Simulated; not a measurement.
# Se2Sb4Te4S, PBE: a self-consistent calculation at fixed positions

Program: an electronic-structure code (development build), plane waves with its own PAW datasets. The cell is a crystal's, with a point defect. It was generated, and needn't be a real material.

## Input

Lengths are in Å, energies in eV and positions fractional. Keys for the starting density, mixing and convergence are left out.

```yaml
crystal:
  lattice:
    - [1.001352, -6.478598, 3.773524]
    - [0.873064, -2.011005, -3.710187]
    - [9.538264, 4.198709, 0.119161]
  atoms:
    - { symbol: Se, position: [0.996032, 0.019009, 0.990734] }
    - { symbol: Se, position: [0.540274, 0.473045, 0.002995] }
    - { symbol: Sb, position: [0.4091, 0.979056, 0.164442] }
    - { symbol: Sb, position: [0.881889, 0.476034, 0.161391] }
    - { symbol: Sb, position: [0.109709, 0.466209, 0.827768] }
    - { symbol: Sb, position: [0.607764, 0.026828, 0.823073] }
    - { symbol: Te, position: [0.295339, 0.468932, 0.36157] }
    - { symbol: Te, position: [0.792695, 0.025314, 0.361157] }
    - { symbol: Te, position: [0.217193, 0.04563, 0.609638] }
    - { symbol: Te, position: [0.759713, 0.488597, 0.63697] }
    - { symbol: S, position: [0.518617, 0.01134, 0.470429] }
kpoints:
  mp_grid: { grid: [3, 4, 2], shift: [0.5, 0.5, 0.5] }
magnetization:
  spin_polarized: false
scf:
  occupations: { method: fermi_dirac }
  lower_state_search: "off"
hamiltonian:
  pseudopotentials: { kind: paw }
  xc: pbe
basis:
  ecutwfc: 420
```

## Result

- Free energy: -65696.6886 eV per cell, -5972.4262 eV per atom (its zero depends on the PAW datasets)
- Energy extrapolated to zero smearing: -65696.5983 eV per cell
- Valence electrons: 162
- k-points at the start of the run: 12
- Spin: not polarised

Electrons near each atom are the smooth valence density's integral over a sphere (radii in Å: Se 1.40, Sb 1.40, Te 1.40, S 1.32). The spheres may overlap, only waves up to 11 Å⁻¹ are summed, and the values aren't ionic charges.

| Atom | Electrons |
|---|---|
| Se 1 | 14.87 |
| Se 2 | 14.92 |
| Sb 3 | 12.84 |
| Sb 4 | 12.89 |
| Sb 5 | 12.87 |
| Sb 6 | 12.83 |
| Te 7 | 13.93 |
| Te 8 | 13.99 |
| Te 9 | 13.94 |
| Te 10 | 13.96 |
| S 11 | 5.20 |

Long-wave Fourier components of the smooth valence density, as its integral over the cell times exp(-iG·r), in electrons:

| h k l | d, Å | Re | Im |
|---|---|---|---|
| 0 0 1 | 10.170 | 11.8 | -1.44 |
| 1 0 0 | 7.382 | -2.57 | 6.68 |
| 1 0 -1 | 6.711 | 2.65 | -0.06 |
| 1 0 1 | 5.436 | 1.97 | 10.8 |
| 0 0 2 | 5.085 | 2.50 | 0.74 |
| 1 0 -2 | 4.693 | -3.82 | 0.89 |
| 0 1 0 | 4.309 | 3.77 | -16.9 |
| 0 1 -1 | 3.987 | -8.01 | 1.70 |
| 0 1 1 | 3.949 | -1.95 | -1.08 |
| 1 0 2 | 3.817 | 0.40 | -2.17 |
| 2 0 -1 | 3.741 | 6.12 | -7.19 |
| 1 -1 0 | 3.731 | -3.34 | -0.04 |
| 1 1 0 | 3.712 | -4.45 | -4.78 |
| 2 0 0 | 3.691 | -4.08 | 1.80 |

This state isn't known to be the ground state.
